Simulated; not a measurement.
# Pt2Cu2Mg2S4, r2SCAN: a self-consistent calculation at fixed positions

Program: an electronic-structure code (development build), plane waves with its own PAW datasets. The cell is a known structure type with other elements put in, at an estimated volume. It was generated, and needn't be a real material.

## Input

Lengths are in Å, energies in eV and positions fractional. Keys for the starting density, mixing and convergence are left out.

```yaml
crystal:
  lattice:
    - [-5.736344, 0.0, 0.0]
    - [0.0, 0.0, 3.681768]
    - [0.0, 7.781117, 1.840884]
  atoms:
    - { symbol: Pt, position: [0.75, 0.873, 0.36] }
    - { symbol: Pt, position: [0.25, 0.233, 0.64] }
    - { symbol: Cu, position: [0.751, 0.598, 0.908] }
    - { symbol: Cu, position: [0.251, 0.506, 0.092] }
    - { symbol: Mg, position: [0.133, 0.822, 0.46] }
    - { symbol: Mg, position: [0.633, 0.282, 0.54] }
    - { symbol: S, position: [0.35, 0.634, 0.832] }
    - { symbol: S, position: [0.85, 0.466, 0.168] }
    - { symbol: S, position: [0.35, 0.934, 0.232] }
    - { symbol: S, position: [0.85, 0.166, 0.768] }
kpoints:
  mp_grid: { grid: [3, 5, 3], shift: [0.5, 0.0, 0.0] }
magnetization:
  spin_polarized: false
scf:
  occupations: { method: fermi_dirac }
  lower_state_search: "off"
hamiltonian:
  pseudopotentials: { kind: paw }
  xc: r2scan
basis:
  ecutwfc: 500
```

## Result

- Free energy: -45812.5216 eV per cell, -4581.2522 eV per atom (its zero depends on the PAW datasets)
- Energy extrapolated to zero smearing: -45812.4314 eV per cell
- Valence electrons: 118
- k-points at the start of the run: 23
- Spin: not polarised

Electrons near each atom are the smooth valence density's integral over a sphere (radii in Å: Pt 1.40, Cu 1.40, Mg 1.40, S 1.32). The spheres may overlap, only waves up to 11 Å⁻¹ are summed, and the values aren't ionic charges.

| Atom | Electrons |
|---|---|
| Pt 1 | 17.25 |
| Pt 2 | 17.25 |
| Cu 3 | 19.04 |
| Cu 4 | 19.04 |
| Mg 5 | 9.81 |
| Mg 6 | 9.81 |
| S 7 | 5.52 |
| S 8 | 5.52 |
| S 9 | 5.57 |
| S 10 | 5.57 |

Long-wave Fourier components of the smooth valence density, as its integral over the cell times exp(-iG·r), in electrons:

| h k l | d, Å | Re | Im |
|---|---|---|---|
| 0 0 1 | 7.781 | -2.42 | 0.00 |
| 1 0 1 | 4.617 | -0.20 | -2.04 |
| 1 0 -1 | 4.617 | 0.20 | 2.04 |
| 0 0 2 | 3.891 | 11.0 | 0.00 |
| 0 1 0 | 3.583 | -17.0 | 5.69 |
| 0 1 1 | 3.583 | -17.0 | 5.69 |
| 1 0 2 | 3.220 | -42.0 | 2.86 |
| 1 0 -2 | 3.220 | 42.0 | -2.86 |
| 1 1 0 | 3.039 | -10.0 | 9.91 |
| 1 1 1 | 3.039 | 10.0 | -9.91 |
| 1 -1 0 | 3.039 | 13.9 | -1.38 |
| 1 -1 -1 | 3.039 | -13.9 | 1.38 |
| 0 1 2 | 3.002 | -45.7 | 15.6 |
| 0 1 -1 | 3.002 | -45.7 | 15.6 |

This state isn't known to be the ground state.
